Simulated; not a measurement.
# Cd2Au2S4Cs2, a composed functional: a self-consistent calculation at fixed positions

Program: an electronic-structure code (development build), plane waves with its own PAW datasets. The cell is strained, with displaced atoms. It was generated, and needn't be a real material.

## Input

Lengths are in Å, energies in eV and positions fractional. Keys for the starting density, mixing and convergence are left out.

```yaml
crystal:
  lattice:
    - [6.595287, -0.226951, 0.045863]
    - [3.539907, -7.303682, -0.004476]
    - [-0.042056, -0.023544, -5.898553]
  atoms:
    - { symbol: Cd, position: [0.770266, 0.004207, 0.455206] }
    - { symbol: Cd, position: [0.198486, 0.027013, 0.546906] }
    - { symbol: Au, position: [0.478068, 0.979894, 0.005994] }
    - { symbol: Au, position: [0.987586, 0.976445, 0.989491] }
    - { symbol: S, position: [0.56395, 0.80406, 0.733971] }
    - { symbol: S, position: [0.897096, 0.197411, 0.704854] }
    - { symbol: S, position: [0.436818, 0.226258, 0.290897] }
    - { symbol: S, position: [0.168762, 0.754645, 0.295127] }
    - { symbol: Cs, position: [0.312041, 0.496012, 0.76192] }
    - { symbol: Cs, position: [0.712899, 0.503668, 0.289433] }
kpoints:
  mp_grid: { grid: [2, 2, 2], shift: [0, 0, 0] }
magnetization:
  spin_polarized: false
scf:
  occupations: { method: fermi_dirac }
hamiltonian:
  pseudopotentials: { kind: paw }
  xc:
    exchange: hjs_pbesol
    correlation: pbesol
    exx: { coeff: 0.306, omega: 0.248 }
basis:
  ecutwfc: 420
```

## Result

The hybrid ran on the mesh above. Its free energy and density were then corrected to a 3×3×3 mesh, by adding the change that a PBEsol run showed between the two meshes.

- Free energy: -57345.6753 eV per cell, -5734.5675 eV per atom (its zero depends on the PAW datasets)
- Valence electrons: 120
- k-points at the start of the run: 8
- Spin: not polarised

Electrons near each atom are the smooth valence density's integral over a sphere (radii in Å: Cd 1.40, Au 1.40, S 1.32, Cs 1.40). The spheres may overlap, only waves up to 11 Å⁻¹ are summed, and the values aren't ionic charges.

| Atom | Electrons |
|---|---|
| Cd 1 | 18.83 |
| Cd 2 | 19.10 |
| Au 3 | 18.13 |
| Au 4 | 17.92 |
| S 5 | 5.73 |
| S 6 | 5.79 |
| S 7 | 5.37 |
| S 8 | 5.32 |
| Cs 9 | 6.69 |
| Cs 10 | 6.70 |

Long-wave Fourier components of the smooth valence density, as its integral over the cell times exp(-iG·r), in electrons:

| h k l | d, Å | Re | Im |
|---|---|---|---|
| 0 1 0 | 7.177 | 60.9 | 1.22 |
| 1 1 0 | 6.145 | 12.0 | -0.73 |
| 0 0 1 | 5.898 | -6.41 | 0.97 |
| 1 0 0 | 5.835 | 1.16 | -1.25 |
| 0 1 1 | 4.576 | -0.28 | 10.3 |
| 0 1 -1 | 4.538 | -1.72 | 5.36 |
| 1 1 -1 | 4.276 | -15.6 | -0.91 |
| 1 1 1 | 4.234 | 3.86 | 1.79 |
| 1 0 -1 | 4.182 | -15.7 | -5.33 |
| 1 0 1 | 4.115 | 2.22 | 0.19 |
| 1 2 0 | 4.002 | 2.38 | -1.47 |
| 1 -1 0 | 3.751 | 8.42 | 2.07 |
| 0 2 0 | 3.589 | 50.6 | 0.77 |
| 1 2 -1 | 3.314 | -26.7 | -0.84 |

This state isn't known to be the ground state.
